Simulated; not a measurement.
# AgCrSe2, a composed functional: a self-consistent calculation at fixed positions

Program: an electronic-structure code (development build), plane waves with its own PAW datasets. The cell is disordered. It was generated, and needn't be a real material.

## Input

Lengths are in Å, energies in eV and positions fractional. Keys for the starting density, mixing and convergence are left out.

```yaml
crystal:
  lattice:
    - [4.631732, -0.565475, -0.783441]
    - [0.257855, 3.849854, -0.125943]
    - [-0.426126, -0.345646, 4.810133]
  atoms:
    - { symbol: Ag, position: [0.817981, 0.718556, 0.619412] }
    - { symbol: Cr, position: [0.604955, 0.173889, 0.123513] }
    - { symbol: Se, position: [0.303174, 0.12394, 0.547753] }
    - { symbol: Se, position: [0.129209, 0.560589, 0.161608] }
kpoints:
  mp_grid: { grid: [4, 5, 4], shift: [0.0, 0.0, 0.5] }
magnetization:
  spin_polarized: false
scf:
  occupations: { method: methfessel_paxton, width: 0.0161 }
  lower_state_search: "off"
hamiltonian:
  pseudopotentials: { kind: paw }
  xc: { exchange: pbe, correlation: pbe }
basis:
  ecutwfc: 420
```

## Result

- Free energy: -21903.1735 eV per cell, -5475.7934 eV per atom (its zero depends on the PAW datasets)
- Energy extrapolated to zero smearing: -21903.1735 eV per cell
- Valence electrons: 65
- k-points at the start of the run: 40
- Spin: not polarised

Electrons near each atom are the smooth valence density's integral over a sphere (radii in Å: Ag 1.40, Cr 1.40, Se 1.40). The spheres may overlap, only waves up to 11 Å⁻¹ are summed, and the values aren't ionic charges.

| Atom | Electrons |
|---|---|
| Ag 1 | 17.91 |
| Cr 2 | 12.79 |
| Se 3 | 14.91 |
| Se 4 | 14.90 |

Long-wave Fourier components of the smooth valence density, as its integral over the cell times exp(-iG·r), in electrons:

| h k l | d, Å | Re | Im |
|---|---|---|---|
| 0 0 1 | 4.660 | -9.03 | -4.66 |
| 1 0 0 | 4.577 | 2.19 | -0.82 |
| 0 1 0 | 3.826 | -0.68 | 0.72 |
| 1 0 -1 | 3.768 | 6.52 | -0.24 |
| 0 1 -1 | 3.157 | 0.82 | -12.2 |
| 1 -1 0 | 3.054 | -3.39 | -16.8 |
| 1 0 1 | 2.922 | -9.03 | 2.56 |
| 1 1 0 | 2.829 | -23.3 | 16.6 |
| 0 1 1 | 2.791 | -15.6 | 0.63 |
| 1 1 -1 | 2.736 | 2.71 | 21.9 |
| 1 -1 -1 | 2.636 | -29.2 | -7.59 |
| 1 -1 1 | 2.480 | -12.3 | 32.0 |
| 0 0 2 | 2.330 | 4.23 | -30.8 |
| 1 0 -2 | 2.324 | -8.20 | -1.35 |

This state isn't known to be the ground state.
